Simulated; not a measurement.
# Sb2B4N8F2, PBE: a self-consistent calculation at fixed positions

Program: an electronic-structure code (development build), plane waves with its own PAW datasets. The cell is a known structure type with other elements put in, then strained and with its atoms displaced. It was generated, and needn't be a real material.

## Input

Lengths are in Å, energies in eV and positions fractional. Keys for the starting density, mixing and convergence are left out.

```yaml
crystal:
  lattice:
    - [4.292403, 0.002293, -0.018386]
    - [-1.591702, 6.013044, 0.05893]
    - [-0.647837, -0.463057, 6.90368]
  atoms:
    - { symbol: Sb, position: [0.363891, 0.60273, 0.293331] }
    - { symbol: Sb, position: [0.629156, 0.405052, 0.705452] }
    - { symbol: B, position: [0.024304, 0.954497, 0.292003] }
    - { symbol: B, position: [0.968606, 0.057733, 0.707853] }
    - { symbol: "N", position: [0.336503, 0.965347, 0.293385] }
    - { symbol: "N", position: [0.640138, 0.033781, 0.706152] }
    - { symbol: F, position: [0.555768, 0.256174, 0.091814] }
    - { symbol: F, position: [0.464088, 0.755199, 0.900451] }
    - { symbol: "N", position: [0.825367, 0.743469, 0.279795] }
    - { symbol: "N", position: [0.172541, 0.262453, 0.716388] }
    - { symbol: B, position: [0.611981, 0.173986, 0.275132] }
    - { symbol: B, position: [0.385336, 0.827024, 0.717692] }
    - { symbol: "N", position: [0.575391, 0.332804, 0.419962] }
    - { symbol: "N", position: [0.426606, 0.655511, 0.578485] }
    - { symbol: "N", position: [0.90654, 0.124512, 0.29633] }
    - { symbol: "N", position: [0.090701, 0.867095, 0.710923] }
kpoints:
  mp_grid: { grid: [4, 3, 3], shift: [0.0, 0.0, 0.0] }
magnetization:
  spin_polarized: false
scf:
  occupations: { method: fermi_dirac }
  lower_state_search: "off"
hamiltonian:
  pseudopotentials: { kind: paw }
  xc: pbe
basis:
  ecutwfc: 420
```

## Result

- Free energy: -18272.5492 eV per cell, -1142.0343 eV per atom (its zero depends on the PAW datasets)
- Energy extrapolated to zero smearing: -18272.3482 eV per cell
- Valence electrons: 96
- k-points at the start of the run: 19
- Spin: not polarised

Electrons near each atom are the smooth valence density's integral over a sphere (radii in Å: Sb 1.40, B 1.15, N 1.02, F 0.96). The spheres may overlap, only waves up to 11 Å⁻¹ are summed, and the values aren't ionic charges.

| Atom | Electrons |
|---|---|
| Sb 1 | 13.36 |
| Sb 2 | 13.39 |
| B 3 | 5.69 |
| B 4 | 5.12 |
| N 5 | 5.21 |
| N 6 | 5.19 |
| F 7 | 6.82 |
| F 8 | 6.83 |
| N 9 | 5.03 |
| N 10 | 5.08 |
| B 11 | 5.51 |
| B 12 | 5.71 |
| N 13 | 5.02 |
| N 14 | 5.06 |
| N 15 | 5.32 |
| N 16 | 5.19 |

Long-wave Fourier components of the smooth valence density, as its integral over the cell times exp(-iG·r), in electrons:

| h k l | d, Å | Re | Im |
|---|---|---|---|
| 0 0 1 | 6.905 | -13.3 | 0.21 |
| 0 1 0 | 6.004 | -3.99 | 0.35 |
| 0 1 -1 | 4.667 | -0.13 | 0.51 |
| 0 1 1 | 4.405 | 7.85 | -0.44 |
| 1 0 0 | 4.125 | -26.7 | 0.25 |
| 1 -1 0 | 3.907 | 2.04 | 0.08 |
| 1 0 -1 | 3.725 | 3.38 | 1.69 |
| 1 -1 -1 | 3.500 | -8.96 | -0.66 |
| 0 0 2 | 3.452 | -33.6 | 0.09 |
| 1 0 1 | 3.382 | -5.53 | -0.24 |
| 1 -1 1 | 3.309 | 0.26 | 0.17 |
| 0 1 -2 | 3.071 | 8.83 | -2.08 |
| 1 1 0 | 3.050 | 27.2 | -0.12 |
| 0 2 0 | 3.002 | -8.47 | 0.39 |

This state isn't known to be the ground state.
